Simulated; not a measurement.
# In2Ir2O7, r2SCAN: a self-consistent calculation at fixed positions

Program: an electronic-structure code (development build), plane waves with its own PAW datasets. The cell is a known structure type with other elements put in, at an estimated volume. It was generated, and needn't be a real material.

## Input

Lengths are in Å, energies in eV and positions fractional. Keys for the starting density, mixing and convergence are left out.

```yaml
crystal:
  lattice:
    - [3.328319, 4.321892, 0.0]
    - [3.328319, -4.321892, 0.0]
    - [1.058914, 0.0, -4.608682]
  atoms:
    - { symbol: In, position: [0.30771, 0.69229, 0.0] }
    - { symbol: In, position: [0.69229, 0.30771, 0.0] }
    - { symbol: Ir, position: [0.2203, 0.2203, 0.5899] }
    - { symbol: Ir, position: [0.7797, 0.7797, 0.4101] }
    - { symbol: O, position: [0.0, 0.0, 0.5] }
    - { symbol: O, position: [0.3902, 0.3902, 0.2823] }
    - { symbol: O, position: [0.6098, 0.6098, 0.7177] }
    - { symbol: O, position: [0.3912, 0.0784, 0.7817] }
    - { symbol: O, position: [0.9216, 0.6088, 0.2183] }
    - { symbol: O, position: [0.6088, 0.9216, 0.2183] }
    - { symbol: O, position: [0.0784, 0.3912, 0.7817] }
kpoints:
  mp_grid: { grid: [4, 4, 4], shift: [0.0, 0.0, 0.0] }
magnetization:
  spin_polarized: false
scf:
  occupations: { method: methfessel_paxton, width: 0.067 }
  lower_state_search: "off"
hamiltonian:
  pseudopotentials: { kind: paw }
  xc: r2scan
basis:
  ecutwfc: 500
```

## Result

- Free energy: -39077.2040 eV per cell, -3552.4731 eV per atom (its zero depends on the PAW datasets)
- Energy extrapolated to zero smearing: -39077.2042 eV per cell
- Valence electrons: 102
- k-points at the start of the run: 24
- Spin: not polarised

Electrons near each atom are the smooth valence density's integral over a sphere (radii in Å: In 1.40, Ir 1.40, O 0.95). The spheres may overlap, only waves up to 11 Å⁻¹ are summed, and the values aren't ionic charges.

| Atom | Electrons |
|---|---|
| In 1 | 11.73 |
| In 2 | 11.73 |
| Ir 3 | 19.56 |
| Ir 4 | 19.56 |
| O 5 | 6.50 |
| O 6 | 6.11 |
| O 7 | 6.11 |
| O 8 | 6.05 |
| O 9 | 6.05 |
| O 10 | 6.05 |
| O 11 | 6.05 |

Long-wave Fourier components of the smooth valence density, as its integral over the cell times exp(-iG·r), in electrons:

| h k l | d, Å | Re | Im |
|---|---|---|---|
| 0 1 0 | 5.189 | -4.18 | 0.00 |
| 1 0 0 | 5.189 | -4.18 | 0.00 |
| 0 0 1 | 4.609 | -5.45 | 0.00 |
| 1 -1 0 | 4.322 | 18.5 | 0.00 |
| 1 0 1 | 3.800 | 3.72 | 0.00 |
| 0 1 1 | 3.800 | 3.72 | 0.00 |
| 1 1 0 | 3.244 | -15.4 | 0.00 |
| 0 1 -1 | 3.175 | -26.9 | 0.00 |
| 1 0 -1 | 3.175 | -26.9 | 0.00 |
| 1 -1 1 | 3.153 | -36.9 | 0.00 |
| 1 -1 -1 | 3.153 | -36.9 | 0.00 |
| 1 1 1 | 2.986 | 37.7 | 0.00 |
| 1 -2 0 | 2.633 | 11.3 | 0.00 |
| 2 -1 0 | 2.633 | 11.3 | 0.00 |

This state isn't known to be the ground state.
